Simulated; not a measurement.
# TeRu3O6, PBE: a self-consistent calculation at fixed positions

Program: an electronic-structure code (development build), plane waves with its own PAW datasets. The cell is a known structure type with other elements put in, then strained and with its atoms displaced. It was generated, and needn't be a real material.

## Input

Lengths are in Å, energies in eV and positions fractional. Keys for the starting density, mixing and convergence are left out.

```yaml
crystal:
  lattice:
    - [2.658111, 4.62305, 0.023736]
    - [-2.694707, 4.644179, 0.014329]
    - [-2.674058, 1.57484, 4.860366]
  atoms:
    - { symbol: Te, position: [0.712995, 0.582463, 0.161332] }
    - { symbol: Ru, position: [0.50186, 0.980159, 0.503039] }
    - { symbol: Ru, position: [0.199902, 0.578944, 0.642843] }
    - { symbol: Ru, position: [0.030504, 0.93416, 0.045888] }
    - { symbol: O, position: [0.912527, 0.469707, 0.862319] }
    - { symbol: O, position: [0.619896, 0.058856, 0.845658] }
    - { symbol: O, position: [0.319208, 0.755341, 0.876132] }
    - { symbol: O, position: [0.421782, 0.750342, 0.334888] }
    - { symbol: O, position: [0.81923, 0.074918, 0.344077] }
    - { symbol: O, position: [0.076293, 0.484646, 0.352416] }
kpoints:
  mp_grid: { grid: [4, 5, 4], shift: [0.0, 0.5, 0.5] }
magnetization:
  spin_polarized: false
scf:
  occupations: { method: fermi_dirac }
  lower_state_search: "off"
hamiltonian:
  pseudopotentials: { kind: paw }
  xc: pbe
basis:
  ecutwfc: 420
```

## Result

- Free energy: -28008.8781 eV per cell, -2800.8878 eV per atom (its zero depends on the PAW datasets)
- Energy extrapolated to zero smearing: -28008.7477 eV per cell
- Valence electrons: 100
- k-points at the start of the run: 40
- Spin: not polarised

Electrons near each atom are the smooth valence density's integral over a sphere (radii in Å: Te 1.40, Ru 1.40, O 0.95). The spheres may overlap, only waves up to 11 Å⁻¹ are summed, and the values aren't ionic charges.

| Atom | Electrons |
|---|---|
| Te 1 | 14.62 |
| Ru 2 | 14.95 |
| Ru 3 | 15.01 |
| Ru 4 | 15.36 |
| O 5 | 5.59 |
| O 6 | 5.62 |
| O 7 | 5.68 |
| O 8 | 5.78 |
| O 9 | 5.65 |
| O 10 | 5.74 |

Long-wave Fourier components of the smooth valence density, as its integral over the cell times exp(-iG·r), in electrons:

| h k l | d, Å | Re | Im |
|---|---|---|---|
| 0 0 1 | 4.859 | -0.56 | -4.88 |
| 0 1 1 | 4.432 | 2.44 | 1.38 |
| 1 0 0 | 4.412 | 1.52 | -0.97 |
| 1 1 0 | 4.405 | -1.09 | 1.53 |
| 1 1 1 | 3.925 | 1.87 | -13.1 |
| 0 1 0 | 3.919 | 1.74 | 21.6 |
| 1 0 -1 | 3.889 | 1.14 | 12.0 |
| 1 0 1 | 2.871 | 25.1 | 7.50 |
| 0 1 2 | 2.870 | 27.0 | 9.94 |
| 1 1 -1 | 2.853 | 27.5 | -6.79 |
| 1 2 1 | 2.685 | 22.7 | 2.41 |
| 1 -1 -1 | 2.676 | 22.3 | -1.21 |
| 2 1 0 | 2.666 | 21.4 | 0.88 |
| 1 1 2 | 2.477 | 1.59 | -1.68 |

This state isn't known to be the ground state.
